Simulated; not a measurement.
# NdB2Ru3, a composed functional: a self-consistent calculation at fixed positions

Program: an electronic-structure code (development build), plane waves with its own PAW datasets. The cell matches entry 4331428 of the Crystallography Open Database, at 1.047 times its volume per atom.

## Input

Lengths are in Å, energies in eV and positions fractional. Keys for the starting density, mixing and convergence are left out.

```yaml
crystal:
  lattice:
    - [5.623389, 0.0, 0.0]
    - [-2.811694, 4.869999, 0.0]
    - [0.0, 0.0, 3.05641]
  atoms:
    - { symbol: Nd, position: [0.0, 0.0, 0.0] }
    - { symbol: B, position: [0.3333, 0.6667, 0.0] }
    - { symbol: B, position: [0.6666, 0.3333, 0.0] }
    - { symbol: Ru, position: [0.5, 0.0, 0.5] }
    - { symbol: Ru, position: [0.5, 0.5, 0.5] }
    - { symbol: Ru, position: [0.0, 0.5, 0.5] }
kpoints:
  mp_grid: { grid: [4, 4, 6], shift: [0.0, 0.0, 0.0] }
magnetization:
  spin_polarized: false
scf:
  occupations: { method: gaussian, width: 0.0123 }
  lower_state_search: "off"
hamiltonian:
  pseudopotentials: { kind: paw }
  xc: { exchange: { rpbe: 0.42, pbe: 0.58 }, correlation: pbesol }
basis:
  ecutwfc: 420
```

## Result

- Free energy: -25331.6892 eV per cell, -4221.9482 eV per atom (its zero depends on the PAW datasets)
- Energy extrapolated to zero smearing: -25331.6889 eV per cell
- Valence electrons: 68
- k-points at the start of the run: 28
- Spin: not polarised

Electrons near each atom are the smooth valence density's integral over a sphere (radii in Å: Nd 1.40, B 1.15, Ru 1.40). The spheres may overlap, only waves up to 11 Å⁻¹ are summed, and the values aren't ionic charges.

| Atom | Electrons |
|---|---|
| Nd 1 | 11.62 |
| B 2 | 3.03 |
| B 3 | 3.03 |
| Ru 4 | 15.37 |
| Ru 5 | 15.37 |
| Ru 6 | 15.37 |

Long-wave Fourier components of the smooth valence density, as its integral over the cell times exp(-iG·r), in electrons:

| h k l | d, Å | Re | Im |
|---|---|---|---|
| 0 1 0 | 4.870 | -5.14 | 0.00 |
| 1 0 0 | 4.870 | -5.14 | 0.00 |
| 1 -1 0 | 4.870 | -5.14 | 0.00 |
| 0 0 1 | 3.056 | -19.9 | 0.00 |
| 1 1 0 | 2.812 | -0.80 | 0.00 |
| 1 -2 0 | 2.812 | -0.80 | 0.00 |
| 2 -1 0 | 2.812 | -0.80 | 0.00 |
| 0 1 1 | 2.589 | 12.5 | 0.00 |
| 0 1 -1 | 2.589 | 12.5 | 0.00 |
| 1 -1 1 | 2.589 | 12.5 | 0.00 |
| 1 -1 -1 | 2.589 | 12.5 | 0.00 |
| 1 0 1 | 2.589 | 12.5 | 0.00 |
| 1 0 -1 | 2.589 | 12.5 | 0.00 |
| 0 2 0 | 2.435 | 26.8 | 0.00 |

This state isn't known to be the ground state.
